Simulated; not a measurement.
# C4O4, a composed functional: a self-consistent calculation at fixed positions

Program: an electronic-structure code (development build), plane waves with its own PAW datasets. The cell is strained, with displaced atoms. It was generated, and needn't be a real material.

## Input

Lengths are in Å, energies in eV and positions fractional. Keys for the starting density, mixing and convergence are left out.

```yaml
crystal:
  lattice:
    - [5.68839287, -0.14098618, 0.03608236]
    - [-0.14098618, 5.82865415, -0.00179818]
    - [0.03608236, -0.00179818, 5.83280937]
  atoms:
    - { symbol: C, position: [0.95570252, 0.95751878, 0.95205212] }
    - { symbol: C, position: [0.54542331, 0.04473344, 0.45721407] }
    - { symbol: C, position: [0.46004149, 0.5432676, 0.04017825] }
    - { symbol: C, position: [0.04099204, 0.45722012, 0.53932842] }
    - { symbol: O, position: [0.06471779, 0.06432486, 0.06488204] }
    - { symbol: O, position: [0.42854124, 0.92389597, 0.56126073] }
    - { symbol: O, position: [0.5637032, 0.43321877, 0.93607933] }
    - { symbol: O, position: [0.9352141, 0.56635033, 0.42718758] }
kpoints:
  mp_grid: { grid: [2, 2, 2], shift: [0, 0, 0] }
magnetization:
  spin_polarized: false
scf:
  occupations: { method: fermi_dirac, width: 0.0579 }
hamiltonian:
  pseudopotentials: { kind: paw }
  xc: { preset: r2scan0, exx: 0.218 }
total_charge: 2
basis:
  ecutwfc: 500
```

## Result

The hybrid ran on the mesh above. Its free energy and density were then corrected to a 3×3×3 mesh, by adding the change that an r2SCAN run showed between the two meshes.

- Free energy: -3258.4044 eV per cell, -407.3005 eV per atom (its zero depends on the PAW datasets)
- Valence electrons: 38
- k-points at the start of the run: 8
- Spin: not polarised

Electrons near each atom are the smooth valence density's integral over a sphere (radii in Å: C 1.06, O 0.95). The spheres may overlap, only waves up to 11 Å⁻¹ are summed, and the values aren't ionic charges.

| Atom | Electrons |
|---|---|
| C 1 | 4.77 |
| C 2 | 4.58 |
| C 3 | 4.83 |
| C 4 | 4.60 |
| O 5 | 6.04 |
| O 6 | 5.96 |
| O 7 | 6.06 |
| O 8 | 5.97 |

Long-wave Fourier components of the smooth valence density, as its integral over the cell times exp(-iG·r), in electrons:

| h k l | d, Å | Re | Im |
|---|---|---|---|
| 0 0 1 | 5.832 | 0.04 | -0.31 |
| 0 1 0 | 5.823 | -0.11 | 0.33 |
| 1 0 0 | 5.683 | 0.08 | -0.07 |
| 1 -1 0 | 4.170 | 0.03 | -4.55 |
| 0 1 -1 | 4.121 | 0.00 | -5.11 |
| 0 1 1 | 4.121 | -0.01 | -4.75 |
| 1 0 1 | 4.096 | 0.06 | -4.49 |
| 1 0 -1 | 4.045 | -0.17 | 4.88 |
| 1 1 0 | 3.971 | 0.49 | -4.78 |
| 1 -1 1 | 3.408 | 22.2 | -0.72 |
| 1 -1 -1 | 3.378 | 22.6 | 0.34 |
| 1 1 1 | 3.296 | 21.6 | 1.68 |
| 1 1 -1 | 3.269 | 21.5 | -1.03 |
| 0 0 2 | 2.916 | 18.2 | 0.61 |

This state isn't known to be the ground state.
